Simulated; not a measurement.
# Ta4Se8, r2SCAN: a self-consistent calculation at fixed positions

Program: an electronic-structure code (development build), plane waves with its own PAW datasets. The cell is strained, with displaced atoms. It was generated, and needn't be a real material. It carries a charge of -1 e.

## Input

Lengths are in Å, energies in eV and positions fractional. Keys for the starting density, mixing and convergence are left out.

```yaml
crystal:
  lattice:
    - [1.906137, 2.905017, 0.039619]
    - [-1.688194, 2.779187, 0.056114]
    - [-0.12257, 0.410704, 25.25174]
  atoms:
    - { symbol: Ta, position: [0.331266, 0.322642, 0.629196] }
    - { symbol: Ta, position: [0.655688, 0.690031, 0.127198] }
    - { symbol: Ta, position: [0.340727, 0.337055, 0.878838] }
    - { symbol: Ta, position: [0.682629, 0.659737, 0.381705] }
    - { symbol: Se, position: [0.987525, 0.009899, 0.175986] }
    - { symbol: Se, position: [0.990664, 0.988553, 0.679953] }
    - { symbol: Se, position: [0.331254, 0.322874, 0.302994] }
    - { symbol: Se, position: [0.653663, 0.662347, 0.808209] }
    - { symbol: Se, position: [0.33666, 0.332413, 0.443058] }
    - { symbol: Se, position: [0.660558, 0.683727, 0.943469] }
    - { symbol: Se, position: [0.004051, 0.000528, 0.047318] }
    - { symbol: Se, position: [0.005777, 0.020993, 0.548949] }
kpoints:
  mp_grid: { grid: [6, 6, 1], shift: [0.0, 0.5, 0.0] }
magnetization:
  spin_polarized: false
scf:
  occupations: { method: fermi_dirac }
  lower_state_search: "off"
hamiltonian:
  pseudopotentials: { kind: paw }
  xc: r2scan
total_charge: -1
basis:
  ecutwfc: 500
```

## Result

- Free energy: -83596.9055 eV per cell, -6966.4088 eV per atom (its zero depends on the PAW datasets)
- Energy extrapolated to zero smearing: -83596.7777 eV per cell
- Valence electrons: 181
- k-points at the start of the run: 18
- Spin: not polarised

Electrons near each atom are the smooth valence density's integral over a sphere (radii in Å: Ta 1.40, Se 1.40). The spheres may overlap, only waves up to 11 Å⁻¹ are summed, and the values aren't ionic charges.

| Atom | Electrons |
|---|---|
| Ta 1 | 11.51 |
| Ta 2 | 11.59 |
| Ta 3 | 11.28 |
| Ta 4 | 11.21 |
| Se 5 | 15.78 |
| Se 6 | 15.70 |
| Se 7 | 15.02 |
| Se 8 | 15.19 |
| Se 9 | 15.38 |
| Se 10 | 15.31 |
| Se 11 | 15.03 |
| Se 12 | 15.03 |

Long-wave Fourier components of the smooth valence density, as the integral over the cell of the density times exp(-iG·r), in electrons:

| h k l | d, Å | Re | Im |
|---|---|---|---|
| 0 0 1 | 25.240 | 0.87 | 0.39 |
| 0 0 2 | 12.620 | 6.78 | -1.84 |
| 0 0 3 | 8.413 | -0.70 | -0.30 |
| 0 0 4 | 6.310 | -30.7 | 5.64 |
| 0 0 5 | 5.048 | -0.59 | -1.93 |
| 0 0 6 | 4.207 | 14.8 | 8.64 |
| 0 0 7 | 3.606 | 5.55 | 2.65 |
| 0 0 8 | 3.155 | -52.4 | -32.3 |
| 1 0 0 | 3.137 | 7.33 | 0.40 |
| 1 0 1 | 3.117 | -8.90 | 23.0 |
| 1 0 -1 | 3.110 | 6.20 | 24.8 |
| 1 0 2 | 3.051 | 4.54 | -44.7 |
| 1 0 -2 | 3.038 | 4.39 | 43.9 |
| 1 0 3 | 2.948 | 11.0 | -9.23 |

This state isn't known to be the ground state.
